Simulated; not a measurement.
# O2Co2, PBE +U: a self-consistent calculation at fixed positions

Program: an electronic-structure code (development build), plane waves with its own PAW datasets. The cell is strained, with displaced atoms. It was generated, and needn't be a real material.

## Input

Lengths are in Å, energies in eV and positions fractional. Keys for the starting density, mixing and convergence are left out.

```yaml
crystal:
  lattice:
    - [-2.100453, -0.050809, 2.073446]
    - [2.102872, 0.02894, 2.075865]
    - [0.079749, 4.204701, -0.021869]
  atoms:
    - { symbol: O, position: [0.026473, 0.98312, 0.517745], spin: 0.0 }
    - { symbol: O, position: [0.435218, 0.463929, 0.027618], spin: 0.0 }
    - { symbol: Co, position: [0.982809, 0.062015, 0.014361], spin: 3.0 }
    - { symbol: Co, position: [0.472295, 0.508211, 0.49872], spin: 3.0 }
kpoints:
  mp_grid: { grid: [6, 6, 4], shift: [0.5, 0.5, 0.0] }
magnetization:
  spin_polarized: true
  magnetic_field: -15.97
scf:
  occupations: { method: fermi_dirac, width: 0.0165 }
hamiltonian:
  pseudopotentials: { kind: paw }
  xc: pbe
  hubbard:
    projectors: all-electron-ortho-atomic
    sites: [{ species: Co, l: d, u_eff: 4.04 }]
basis:
  ecutwfc: 420
```

## Result

- Free energy: -11381.6953 eV per cell, -2845.4238 eV per atom (its zero depends on the PAW datasets)
- Energy extrapolated to zero smearing: -11381.6953 eV per cell
- Valence electrons: 46
- k-points at the start of the run: 72
- Spin: collinear
- Total spin moment of the cell: about -6.0 μB

Electrons near each atom are the smooth valence density's integral over a sphere (radii in Å: O 0.95, Co 1.39). The spheres may overlap, only waves up to 11 Å⁻¹ are summed, and the values aren't ionic charges. The spin moments are the program's own, from other spheres that don't overlap.

| Atom | Electrons | Spin moment, μB |
|---|---|---|
| O 1 | 5.78 | -0.23 |
| O 2 | 5.83 | -0.22 |
| Co 3 | 17.02 | -2.38 |
| Co 4 | 16.80 | -2.50 |

Long-wave Fourier components of the smooth valence density, as its integral over the cell times exp(-iG·r), in electrons:

| h k l | d, Å | Re | Im |
|---|---|---|---|
| 0 0 1 | 4.202 | -0.10 | -1.72 |
| 0 1 0 | 2.954 | -0.83 | -4.61 |
| 1 0 0 | 2.950 | 0.42 | -3.32 |
| 1 0 -1 | 2.454 | 14.8 | 2.12 |
| 0 1 1 | 2.439 | 13.3 | -5.81 |
| 0 1 -1 | 2.395 | 14.4 | -6.22 |
| 1 0 1 | 2.377 | 14.4 | 2.34 |
| 0 0 2 | 2.101 | 26.0 | -3.45 |
| 1 -1 0 | 2.100 | 24.8 | 6.71 |
| 1 1 0 | 2.075 | 25.1 | 0.15 |
| 1 -1 -1 | 1.908 | -1.48 | 4.54 |
| 1 1 -1 | 1.868 | -0.94 | -0.93 |
| 1 1 1 | 1.853 | -0.73 | -2.76 |
| 1 -1 1 | 1.851 | -0.29 | 2.50 |

This state isn't known to be the ground state.
